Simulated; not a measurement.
# Sc2Mn2F2C2, r2SCAN with spin-orbit coupling: a self-consistent calculation at fixed positions

Program: an electronic-structure code (development build), plane waves with its own PAW datasets. The cell is a known structure type with other elements put in, at an estimated volume. It was generated, and needn't be a real material.

## Input

Lengths are in Å, energies in eV and positions fractional. Keys for the starting density, mixing and convergence are left out.

```yaml
crystal:
  lattice:
    - [1.657201, 2.870351, 0.0]
    - [-1.657201, 2.870351, 0.0]
    - [0.0, -1.913567, 10.206508]
  atoms:
    - { symbol: Sc, position: [0.0, 0.0, 0.0] }
    - { symbol: Sc, position: [0.5, 0.5, 0.5] }
    - { symbol: Mn, position: [0.73919, 0.73919, 0.21757], spin: 4.5, spin_axis: [0.0, -0.18427, 0.98287] }
    - { symbol: Mn, position: [0.26081, 0.26081, 0.78243], spin: 4.5, spin_axis: [0.0, -0.18427, 0.98287] }
    - { symbol: F, position: [0.19972, 0.19972, 0.59916] }
    - { symbol: F, position: [0.80028, 0.80028, 0.40084] }
    - { symbol: C, position: [0.61816, 0.61816, 0.85448] }
    - { symbol: C, position: [0.38184, 0.38184, 0.14552] }
kpoints:
  mp_grid: { grid: [6, 6, 2], shift: [0.5, 0.5, 0.0] }
magnetization:
  noncollinear: true
  spin_orbit: true
scf:
  occupations: { method: fermi_dirac }
hamiltonian:
  pseudopotentials: { kind: paw_fr }
  xc: r2scan
basis:
  ecutwfc: 500
```

## Result

- Free energy: -14211.5343 eV per cell, -1776.4418 eV per atom (its zero depends on the PAW datasets)
- Energy extrapolated to zero smearing: -14211.4518 eV per cell
- Valence electrons: 74
- k-points at the start of the run: 24
- Spin: spinor wavefunctions
- Total spin moment of the cell: about (0.0, -1.0, 5.5) μB

Electrons near each atom are the smooth valence density's integral over a sphere (radii in Å: Sc 1.40, Mn 1.40, F 0.96, C 1.06). The spheres may overlap, only waves up to 11 Å⁻¹ are summed, and the values aren't ionic charges. The spin moments are the program's own, under a smooth weight round each atom that overlaps its neighbours', so an atom can show some of a neighbour's spin and they needn't add up to the total.

| Atom | Electrons | Spin moment (x, y, z), μB |
|---|---|---|
| Sc 1 | 9.74 | 0.00, 0.00, -0.01 |
| Sc 2 | 9.89 | 0.00, 0.13, -0.67 |
| Mn 3 | 14.99 | 0.00, -0.58, 3.10 |
| Mn 4 | 14.99 | 0.00, -0.58, 3.10 |
| F 5 | 6.86 | 0.00, -0.03, 0.14 |
| F 6 | 6.86 | 0.00, -0.03, 0.14 |
| C 7 | 3.81 | 0.00, -0.02, 0.10 |
| C 8 | 3.81 | 0.00, -0.02, 0.10 |

Long-wave Fourier components of the smooth valence density, as its integral over the cell times exp(-iG·r), in electrons:

| h k l | d, Å | Re | Im |
|---|---|---|---|
| 0 0 1 | 10.207 | -0.42 | 0.00 |
| 0 0 2 | 5.103 | -3.97 | 0.00 |
| 0 0 3 | 3.402 | -14.7 | 0.00 |
| 0 1 0 | 2.858 | -1.55 | 0.00 |
| 1 0 0 | 2.858 | -1.55 | 0.00 |
| 1 1 -1 | 2.858 | -1.55 | 0.00 |
| 0 1 -1 | 2.821 | -15.7 | 0.00 |
| 1 0 -1 | 2.821 | -15.7 | 0.00 |
| 1 1 0 | 2.821 | -15.7 | 0.00 |
| 0 1 1 | 2.688 | 29.0 | 0.00 |
| 1 0 1 | 2.688 | 29.0 | 0.00 |
| 1 1 -2 | 2.688 | 29.0 | 0.00 |
| 0 1 -2 | 2.599 | 6.96 | 0.00 |
| 1 0 -2 | 2.599 | 6.96 | 0.00 |

A later search on this cell and these settings reached a state 8.9 meV per atom lower, so the state above isn't the ground state.
